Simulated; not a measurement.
# SeYb, r2SCAN: a self-consistent calculation at fixed positions

Program: an electronic-structure code (development build), plane waves with its own PAW datasets. The cell is a known structure type with other elements put in, at an estimated volume. It was generated, and needn't be a real material.

## Input

Lengths are in Å, energies in eV and positions fractional. Keys for the starting density, mixing and convergence are left out.

```yaml
crystal:
  lattice:
    - [0.0, 2.792599, 2.792599]
    - [2.792599, 0.0, 2.792599]
    - [2.792599, 2.792599, 0.0]
  atoms:
    - { symbol: Se, position: [0.5, 0.5, 0.5] }
    - { symbol: Yb, position: [0.0, 0.0, 0.0] }
kpoints:
  mp_grid: { grid: [6, 6, 6], shift: [0.0, 0.0, 0.0] }
magnetization:
  spin_polarized: false
scf:
  occupations: { method: cold, width: 0.0913 }
  lower_state_search: "off"
hamiltonian:
  pseudopotentials: { kind: paw }
  xc: r2scan
basis:
  ecutwfc: 500
```

## Result

- Free energy: -19288.3283 eV per cell, -9644.1641 eV per atom (its zero depends on the PAW datasets)
- Energy extrapolated to zero smearing: -19288.3523 eV per cell
- Valence electrons: 40
- k-points at the start of the run: 16
- Spin: not polarised

Electrons near each atom are the smooth valence density's integral over a sphere (radii in Å: Se 1.40, Yb 1.40). The spheres may overlap, only waves up to 11 Å⁻¹ are summed, and the values aren't ionic charges.

| Atom | Electrons |
|---|---|
| Se 1 | 15.32 |
| Yb 2 | 22.18 |

Long-wave Fourier components of the smooth valence density, as its integral over the cell times exp(-iG·r), in electrons:

| h k l | d, Å | Re | Im |
|---|---|---|---|
| 0 0 1 | 3.225 | 5.71 | 0.00 |
| 0 1 0 | 3.225 | 5.71 | 0.00 |
| 1 0 0 | 3.225 | 5.71 | 0.00 |
| 1 1 1 | 3.225 | 5.71 | 0.00 |
| 0 1 1 | 2.793 | 26.2 | 0.00 |
| 1 0 1 | 2.793 | 26.2 | 0.00 |
| 1 1 0 | 2.793 | 26.2 | 0.00 |
| 0 1 -1 | 1.975 | 19.4 | 0.00 |
| 1 0 -1 | 1.975 | 19.4 | 0.00 |
| 1 1 2 | 1.975 | 19.4 | 0.00 |
| 1 2 1 | 1.975 | 19.4 | 0.00 |
| 1 -1 0 | 1.975 | 19.4 | 0.00 |
| 2 1 1 | 1.975 | 19.4 | 0.00 |
| 0 1 2 | 1.684 | 3.25 | 0.00 |

This state isn't known to be the ground state.
